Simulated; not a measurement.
# SiF10BiRb, a composed functional: a self-consistent calculation at fixed positions

Program: an electronic-structure code (development build), plane waves with its own PAW datasets. The cell is a stack of two films. It was generated, and needn't be a real material.

## Input

Lengths are in Å, energies in eV and positions fractional. Keys for the starting density, mixing and convergence are left out.

```yaml
crystal:
  lattice:
    - [4.888435, -0.00332, 0.001593]
    - [-1.065274, 4.732628, 0.00131]
    - [0.003272, 0.00351, 10.04275]
  atoms:
    - { symbol: Si, position: [0.933094, 0.279415, 0.06465] }
    - { symbol: F, position: [0.112957, 0.485625, 0.167933] }
    - { symbol: F, position: [0.584735, 0.292844, 0.055851] }
    - { symbol: F, position: [0.601562, 0.912327, 0.265984] }
    - { symbol: F, position: [0.937583, 0.95295, 0.05293] }
    - { symbol: Bi, position: [0.098319, 0.729975, 0.846909] }
    - { symbol: Rb, position: [0.669169, 0.272272, 0.57761] }
    - { symbol: F, position: [0.951522, 0.886327, 0.700473] }
    - { symbol: F, position: [0.800532, 0.535948, 0.925324] }
    - { symbol: F, position: [0.251654, 0.508601, 0.73218] }
    - { symbol: F, position: [0.427637, 0.733992, 0.456659] }
    - { symbol: F, position: [0.408141, 0.958985, 0.800471] }
    - { symbol: F, position: [0.120017, 0.119823, 0.42303] }
kpoints:
  mp_grid: { grid: [4, 4, 2], shift: [0.5, 0.0, 0.0] }
magnetization:
  spin_polarized: false
scf:
  occupations: { method: fermi_dirac }
  lower_state_search: "off"
hamiltonian:
  pseudopotentials: { kind: paw }
  xc:
    exchange: { pbe: { weight: 1.0, kappa: 1.206, mu: 0.2556 } }
    correlation: pbe
basis:
  ecutwfc: 420
```

## Result

- Free energy: -24531.8380 eV per cell, -1887.0645 eV per atom (its zero depends on the PAW datasets)
- Energy extrapolated to zero smearing: -24531.6395 eV per cell
- Valence electrons: 98
- k-points at the start of the run: 16
- Spin: not polarised

Electrons near each atom are the smooth valence density's integral over a sphere (radii in Å: Si 1.40, F 0.96, Bi 1.40, Rb 1.40). The spheres may overlap, only waves up to 11 Å⁻¹ are summed, and the values aren't ionic charges.

| Atom | Electrons |
|---|---|
| Si 1 | 6.25 |
| F 2 | 6.76 |
| F 3 | 6.76 |
| F 4 | 6.43 |
| F 5 | 6.80 |
| Bi 6 | 14.71 |
| Rb 7 | 7.46 |
| F 8 | 6.80 |
| F 9 | 6.96 |
| F 10 | 6.83 |
| F 11 | 6.43 |
| F 12 | 6.92 |
| F 13 | 6.45 |

Long-wave Fourier components of the smooth valence density, as its integral over the cell times exp(-iG·r), in electrons:

| h k l | d, Å | Re | Im |
|---|---|---|---|
| 0 0 1 | 10.043 | 11.8 | 14.1 |
| 0 0 2 | 5.021 | -2.19 | 3.84 |
| 1 0 0 | 4.768 | 9.22 | -3.99 |
| 0 1 0 | 4.732 | 3.31 | 10.7 |
| 1 0 1 | 4.309 | 18.7 | 13.0 |
| 1 0 -1 | 4.306 | 4.49 | -0.51 |
| 0 1 1 | 4.282 | -19.3 | -0.11 |
| 0 1 -1 | 4.279 | 4.02 | 6.41 |
| 1 -1 0 | 3.804 | -10.6 | -3.04 |
| 1 -1 1 | 3.557 | 11.1 | -19.6 |
| 1 -1 -1 | 3.557 | -22.4 | -9.25 |
| 1 0 2 | 3.459 | 8.19 | 12.2 |
| 1 0 -2 | 3.456 | -11.7 | 13.2 |
| 0 1 2 | 3.445 | -18.9 | -9.50 |

This state isn't known to be the ground state.
